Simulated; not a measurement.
# Pr4Cu4S8, PBE: a self-consistent calculation at fixed positions

Program: an electronic-structure code (development build), plane waves with its own PAW datasets. The cell is strained, with displaced atoms. It was generated, and needn't be a real material.

## Input

Lengths are in Å, energies in eV and positions fractional. Keys for the starting density, mixing and convergence are left out.

```yaml
crystal:
  lattice:
    - [6.320747, -0.133686, -0.008256]
    - [-0.147299, 6.927485, 0.053762]
    - [-1.008366, 0.071667, 6.720845]
  atoms:
    - { symbol: Pr, position: [0.802417, 0.051708, 0.19431] }
    - { symbol: Pr, position: [0.183696, 0.554059, 0.302846] }
    - { symbol: Pr, position: [0.186021, 0.952947, 0.80637] }
    - { symbol: Pr, position: [0.811424, 0.452826, 0.697327] }
    - { symbol: Cu, position: [0.417483, 0.159139, 0.436646] }
    - { symbol: Cu, position: [0.586224, 0.655238, 0.064344] }
    - { symbol: Cu, position: [0.588838, 0.847051, 0.559599] }
    - { symbol: Cu, position: [0.412958, 0.343252, 0.931388] }
    - { symbol: S, position: [0.409755, 0.619292, 0.719047] }
    - { symbol: S, position: [0.592221, 0.115856, 0.783155] }
    - { symbol: S, position: [0.590611, 0.382822, 0.283254] }
    - { symbol: S, position: [0.409011, 0.880518, 0.221794] }
    - { symbol: S, position: [0.078191, 0.22896, 0.503257] }
    - { symbol: S, position: [0.915277, 0.728077, 0.997488] }
    - { symbol: S, position: [0.916886, 0.767445, 0.499645] }
    - { symbol: S, position: [0.083404, 0.270315, 0.999541] }
kpoints:
  mp_grid: { grid: [3, 3, 3], shift: [0.0, 0.0, 0.5] }
magnetization:
  spin_polarized: false
scf:
  occupations: { method: fermi_dirac }
  lower_state_search: "off"
hamiltonian:
  pseudopotentials: { kind: paw }
  xc: pbe
basis:
  ecutwfc: 420
```

## Result

- Free energy: -61474.8142 eV per cell, -3842.1759 eV per atom (its zero depends on the PAW datasets)
- Energy extrapolated to zero smearing: -61473.8916 eV per cell
- Valence electrons: 176
- k-points at the start of the run: 14
- Spin: not polarised

Electrons near each atom are the smooth valence density's integral over a sphere (radii in Å: Pr 1.40, Cu 1.40, S 1.32). The spheres may overlap, only waves up to 11 Å⁻¹ are summed, and the values aren't ionic charges.

| Atom | Electrons |
|---|---|
| Pr 1 | 10.51 |
| Pr 2 | 10.50 |
| Pr 3 | 10.51 |
| Pr 4 | 10.51 |
| Cu 5 | 18.81 |
| Cu 6 | 18.82 |
| Cu 7 | 18.83 |
| Cu 8 | 18.81 |
| S 9 | 5.49 |
| S 10 | 5.51 |
| S 11 | 5.52 |
| S 12 | 5.52 |
| S 13 | 5.51 |
| S 14 | 5.55 |
| S 15 | 5.54 |
| S 16 | 5.54 |

Long-wave Fourier components of the smooth valence density, as its integral over the cell times exp(-iG·r), in electrons:

| h k l | d, Å | Re | Im |
|---|---|---|---|
| 0 1 0 | 6.922 | -0.06 | -0.20 |
| 0 0 1 | 6.719 | -0.12 | 0.22 |
| 1 0 0 | 6.246 | -44.5 | 1.14 |
| 1 0 -1 | 4.958 | -0.30 | -1.24 |
| 0 1 1 | 4.858 | -21.8 | -0.14 |
| 0 1 -1 | 4.785 | -23.8 | 0.19 |
| 1 -1 0 | 4.731 | 20.3 | -0.29 |
| 1 1 0 | 4.548 | -21.5 | 1.22 |
| 1 0 1 | 4.268 | 0.97 | -0.03 |
| 1 -1 -1 | 4.115 | 15.3 | -1.59 |
| 1 1 -1 | 3.952 | 16.2 | -1.05 |
| 1 -1 1 | 3.662 | 39.4 | 1.46 |
| 1 1 1 | 3.605 | 38.2 | -0.90 |
| 0 2 0 | 3.461 | -13.4 | -0.67 |

This state isn't known to be the ground state.
